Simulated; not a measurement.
# Tl4Gd4S8, PBE: a self-consistent calculation at fixed positions

Program: an electronic-structure code (development build), plane waves with its own PAW datasets. The cell is a known structure type with other elements put in, then strained and with its atoms displaced. It was generated, and needn't be a real material.

## Input

Lengths are in Å, energies in eV and positions fractional. Keys for the starting density, mixing and convergence are left out.

```yaml
crystal:
  lattice:
    - [6.647488, -0.053516, 0.165043]
    - [-0.058671, 7.555004, -0.068067]
    - [-0.832528, -0.05635, 6.989161]
  atoms:
    - { symbol: Tl, position: [0.409906, 0.150683, 0.446255] }
    - { symbol: Tl, position: [0.578906, 0.666638, 0.060075] }
    - { symbol: Tl, position: [0.590074, 0.850103, 0.573385] }
    - { symbol: Tl, position: [0.420023, 0.338753, 0.94733] }
    - { symbol: Gd, position: [0.807351, 0.049453, 0.183256] }
    - { symbol: Gd, position: [0.186369, 0.555372, 0.301969] }
    - { symbol: Gd, position: [0.185407, 0.95474, 0.803241] }
    - { symbol: Gd, position: [0.803132, 0.450309, 0.697771] }
    - { symbol: S, position: [0.387699, 0.614226, 0.700195] }
    - { symbol: S, position: [0.593372, 0.121201, 0.785587] }
    - { symbol: S, position: [0.591554, 0.380595, 0.283364] }
    - { symbol: S, position: [0.40826, 0.883657, 0.223962] }
    - { symbol: S, position: [0.082413, 0.229927, 0.497225] }
    - { symbol: S, position: [0.93034, 0.721249, 0.995997] }
    - { symbol: S, position: [0.931411, 0.773061, 0.494566] }
    - { symbol: S, position: [0.077999, 0.266859, 0.001115] }
kpoints:
  mp_grid: { grid: [3, 3, 3], shift: [0.0, 0.5, 0.5] }
magnetization:
  spin_polarized: false
scf:
  occupations: { method: fermi_dirac }
  lower_state_search: "off"
hamiltonian:
  pseudopotentials: { kind: paw }
  xc: pbe
basis:
  ecutwfc: 420
```

## Result

- Free energy: -90305.0555 eV per cell, -5644.0660 eV per atom (its zero depends on the PAW datasets)
- Energy extrapolated to zero smearing: -90303.2638 eV per cell
- Valence electrons: 172
- k-points at the start of the run: 14
- Spin: not polarised

Electrons near each atom are the smooth valence density's integral over a sphere (radii in Å: Tl 1.40, Gd 1.40, S 1.32). The spheres may overlap, only waves up to 11 Å⁻¹ are summed, and the values aren't ionic charges.

| Atom | Electrons |
|---|---|
| Tl 1 | 11.69 |
| Tl 2 | 11.63 |
| Tl 3 | 11.63 |
| Tl 4 | 11.68 |
| Gd 5 | 15.83 |
| Gd 6 | 15.83 |
| Gd 7 | 15.84 |
| Gd 8 | 15.81 |
| S 9 | 5.42 |
| S 10 | 5.56 |
| S 11 | 5.46 |
| S 12 | 5.53 |
| S 13 | 5.46 |
| S 14 | 5.42 |
| S 15 | 5.40 |
| S 16 | 5.45 |

Long-wave Fourier components of the smooth valence density, as its integral over the cell times exp(-iG·r), in electrons:

| h k l | d, Å | Re | Im |
|---|---|---|---|
| 0 1 0 | 7.553 | 1.78 | 0.03 |
| 0 0 1 | 7.007 | 1.18 | 0.92 |
| 1 0 0 | 6.620 | -13.8 | -0.58 |
| 0 1 -1 | 5.183 | -2.14 | -1.71 |
| 0 1 1 | 5.092 | -0.60 | 0.29 |
| 1 0 -1 | 5.054 | 1.27 | 2.16 |
| 1 -1 0 | 5.022 | 1.14 | -0.85 |
| 1 1 0 | 4.936 | -2.18 | 1.07 |
| 1 0 1 | 4.601 | -1.02 | 1.44 |
| 1 -1 -1 | 4.202 | -15.5 | 0.43 |
| 1 1 -1 | 4.199 | -15.1 | 0.64 |
| 1 -1 1 | 3.972 | 50.2 | 2.60 |
| 1 1 1 | 3.889 | 50.0 | 0.76 |
| 0 2 0 | 3.777 | 14.3 | -1.36 |

This state isn't known to be the ground state.
